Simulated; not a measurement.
# CrMn2, PBE0: a self-consistent calculation at fixed positions

Program: an electronic-structure code (development build), plane waves with its own PAW datasets. The cell is a known structure type with other elements put in, at an estimated volume. It was generated, and needn't be a real material.

## Input

Lengths are in Å, energies in eV and positions fractional. Keys for the starting density, mixing and convergence are left out.

```yaml
crystal:
  lattice:
    - [0.0, 2.864529, 2.864529]
    - [2.864529, 0.0, 2.864529]
    - [2.864529, 2.864529, 0.0]
  atoms:
    - { symbol: Cr, position: [0.0, 0.0, 0.0], spin: 3.0 }
    - { symbol: Mn, position: [0.25, 0.25, 0.25], spin: 4.5 }
    - { symbol: Mn, position: [0.75, 0.75, 0.75], spin: 4.5 }
kpoints:
  mp_grid: { grid: [5, 5, 5], shift: [0, 0, 0] }
magnetization:
  spin_polarized: true
scf:
  occupations: { method: fermi_dirac }
hamiltonian:
  pseudopotentials: { kind: paw }
  xc: pbe0
basis:
  ecutwfc: 420
```

## Result

- Free energy: -11171.3085 eV per cell, -3723.7695 eV per atom (its zero depends on the PAW datasets)
- Energy extrapolated to zero smearing: -11171.3011 eV per cell
- Valence electrons: 44
- k-points at the start of the run: 10
- Spin: collinear
- Total spin moment of the cell: about 4.3 μB

Electrons near each atom are the smooth valence density's integral over a sphere (radii in Å: Cr 1.40, Mn 1.40). The spheres may overlap, only waves up to 11 Å⁻¹ are summed, and the values aren't ionic charges. The spin moments are the program's own, from other spheres that don't overlap.

| Atom | Electrons | Spin moment, μB |
|---|---|---|
| Cr 1 | 13.71 | -3.33 |
| Mn 2 | 14.40 | 3.86 |
| Mn 3 | 14.40 | 3.86 |

Long-wave Fourier components of the smooth valence density, as its integral over the cell times exp(-iG·r), in electrons:

| h k l | d, Å | Re | Im |
|---|---|---|---|
| 0 0 1 | 3.308 | 9.93 | 0.00 |
| 0 1 0 | 3.308 | 9.93 | 0.00 |
| 1 0 0 | 3.308 | 9.93 | 0.00 |
| 1 1 1 | 3.308 | 9.93 | 0.00 |
| 0 1 1 | 2.865 | -10.9 | 0.00 |
| 1 0 1 | 2.865 | -10.9 | 0.00 |
| 1 1 0 | 2.865 | -10.9 | 0.00 |
| 0 1 -1 | 2.026 | 21.9 | 0.00 |
| 1 0 -1 | 2.026 | 21.9 | 0.00 |
| 1 1 2 | 2.026 | 21.9 | 0.00 |
| 1 2 1 | 2.026 | 21.9 | 0.00 |
| 1 -1 0 | 2.026 | 21.9 | 0.00 |
| 2 1 1 | 2.026 | 21.9 | 0.00 |
| 0 1 2 | 1.727 | 5.49 | 0.00 |

This state isn't known to be the ground state.
